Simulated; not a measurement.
# ThCl6Cs2, a composed functional: a self-consistent calculation at fixed positions

Program: an electronic-structure code (development build), plane waves with its own PAW datasets. The cell is strained, with displaced atoms. It was generated, and needn't be a real material.

## Input

Lengths are in Å, energies in eV and positions fractional. Keys for the starting density, mixing and convergence are left out.

```yaml
crystal:
  lattice:
    - [7.804825, -0.013477, 0.057034]
    - [-3.914084, 6.737297, -0.021841]
    - [0.045229, 0.006113, 6.216046]
  atoms:
    - { symbol: Th, position: [0.001893, 0.009876, 0.012198] }
    - { symbol: Cl, position: [0.191801, 0.821342, 0.234867] }
    - { symbol: Cl, position: [0.197098, 0.37127, 0.266872] }
    - { symbol: Cl, position: [0.63926, 0.832849, 0.253492] }
    - { symbol: Cl, position: [0.831409, 0.176645, 0.748099] }
    - { symbol: Cl, position: [0.371765, 0.176448, 0.732747] }
    - { symbol: Cl, position: [0.852171, 0.637109, 0.738456] }
    - { symbol: Cs, position: [0.343141, 0.661617, 0.737853] }
    - { symbol: Cs, position: [0.65749, 0.346729, 0.272323] }
kpoints:
  mp_grid: { grid: [3, 3, 3], shift: [0.0, 0.5, 0.0] }
magnetization:
  spin_polarized: false
scf:
  occupations: { method: fermi_dirac }
  lower_state_search: "off"
hamiltonian:
  pseudopotentials: { kind: paw }
  xc:
    exchange: { pbe: { weight: 1.0, kappa: 0.52, mu: 0.247 } }
    correlation: pbe
basis:
  ecutwfc: 420
```

## Result

- Free energy: -31138.6336 eV per cell, -3459.8482 eV per atom (its zero depends on the PAW datasets)
- Energy extrapolated to zero smearing: -31138.6336 eV per cell
- Valence electrons: 72
- k-points at the start of the run: 14
- Spin: not polarised

Electrons near each atom are the smooth valence density's integral over a sphere (radii in Å: Th 1.40, Cl 1.28, Cs 1.40). The spheres may overlap, only waves up to 11 Å⁻¹ are summed, and the values aren't ionic charges.

| Atom | Electrons |
|---|---|
| Th 1 | 8.27 |
| Cl 2 | 6.15 |
| Cl 3 | 6.16 |
| Cl 4 | 6.16 |
| Cl 5 | 6.16 |
| Cl 6 | 6.15 |
| Cl 7 | 6.14 |
| Cs 8 | 6.66 |
| Cs 9 | 6.66 |

Long-wave Fourier components of the smooth valence density, as its integral over the cell times exp(-iG·r), in electrons:

| h k l | d, Å | Re | Im |
|---|---|---|---|
| 1 -1 0 | 6.762 | 4.18 | 0.26 |
| 1 0 0 | 6.741 | 4.08 | -1.12 |
| 0 1 0 | 6.731 | 4.32 | -0.26 |
| 0 0 1 | 6.215 | 5.76 | -0.53 |
| 1 -1 1 | 4.603 | 8.05 | -0.87 |
| 1 0 1 | 4.601 | 5.57 | 1.00 |
| 0 1 1 | 4.571 | 9.86 | 0.55 |
| 0 1 -1 | 4.562 | 5.78 | 1.21 |
| 1 -1 -1 | 4.550 | 4.33 | 1.99 |
| 1 0 -1 | 4.539 | 9.48 | -1.65 |
| 2 -1 0 | 3.902 | 5.61 | -0.41 |
| 1 -2 0 | 3.896 | 5.88 | 3.04 |
| 1 1 0 | 3.884 | 5.82 | 0.95 |
| 2 -2 0 | 3.381 | -14.7 | 2.22 |

This state isn't known to be the ground state.
